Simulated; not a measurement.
# SrGa4Cl, a composed functional: a self-consistent calculation at fixed positions

Program: an electronic-structure code (development build), plane waves with its own PAW datasets. The cell is a crystal's, with a point defect. It was generated, and needn't be a real material.

## Input

Lengths are in Å, energies in eV and positions fractional. Keys for the starting density, mixing and convergence are left out.

```yaml
crystal:
  lattice:
    - [0.024037, 4.811263, 0.13021]
    - [4.676351, 0.024037, 0.011992]
    - [2.335677, 2.260019, -5.636616]
  atoms:
    - { symbol: Sr, position: [0.972952, 0.997891, 0.014518] }
    - { symbol: Ga, position: [0.390013, 0.361427, 0.253836] }
    - { symbol: Ga, position: [0.645514, 0.61719, 0.752228] }
    - { symbol: Ga, position: [0.728852, 0.258532, 0.49998] }
    - { symbol: Ga, position: [0.235103, 0.756712, 0.493207] }
    - { symbol: Cl, position: [0.181068, 0.216606, 0.567169] }
kpoints:
  mp_grid: { grid: [4, 4, 3], shift: [0.0, 0.5, 0.5] }
magnetization:
  spin_polarized: false
scf:
  occupations: { method: fermi_dirac }
  lower_state_search: "off"
hamiltonian:
  pseudopotentials: { kind: paw }
  xc: { exchange: r2scan, correlation: pbesol }
basis:
  ecutwfc: 500
```

## Result

- Free energy: -19827.1946 eV per cell, -3304.5324 eV per atom (its zero depends on the PAW datasets)
- Energy extrapolated to zero smearing: -19827.1433 eV per cell
- Valence electrons: 69
- k-points at the start of the run: 24
- Spin: not polarised

Electrons near each atom are the smooth valence density's integral over a sphere (radii in Å: Sr 1.40, Ga 1.40, Cl 1.28). The spheres may overlap, only waves up to 11 Å⁻¹ are summed, and the values aren't ionic charges.

| Atom | Electrons |
|---|---|
| Sr 1 | 8.05 |
| Ga 2 | 12.89 |
| Ga 3 | 11.92 |
| Ga 4 | 12.08 |
| Ga 5 | 12.13 |
| Cl 6 | 7.03 |

Long-wave Fourier components of the smooth valence density, as its integral over the cell times exp(-iG·r), in electrons:

| h k l | d, Å | Re | Im |
|---|---|---|---|
| 0 0 1 | 5.701 | -20.8 | 1.17 |
| 1 0 0 | 4.518 | -6.80 | -1.78 |
| 1 0 1 | 4.344 | -8.86 | 7.39 |
| 0 1 0 | 4.334 | -7.48 | -5.62 |
| 0 1 1 | 4.319 | -7.30 | 3.43 |
| 1 1 1 | 3.368 | 9.02 | -1.59 |
| 1 -1 0 | 3.335 | 8.80 | -4.86 |
| 1 0 -1 | 3.064 | 15.8 | 2.25 |
| 0 1 -1 | 2.956 | 15.1 | 4.28 |
| 1 1 0 | 2.954 | 19.1 | -0.03 |
| 0 1 2 | 2.943 | 14.1 | -3.00 |
| 1 -1 -1 | 2.923 | 19.3 | 1.58 |
| 1 0 2 | 2.905 | 15.8 | -4.84 |
| 0 0 2 | 2.851 | 6.02 | -1.88 |

This state isn't known to be the ground state.
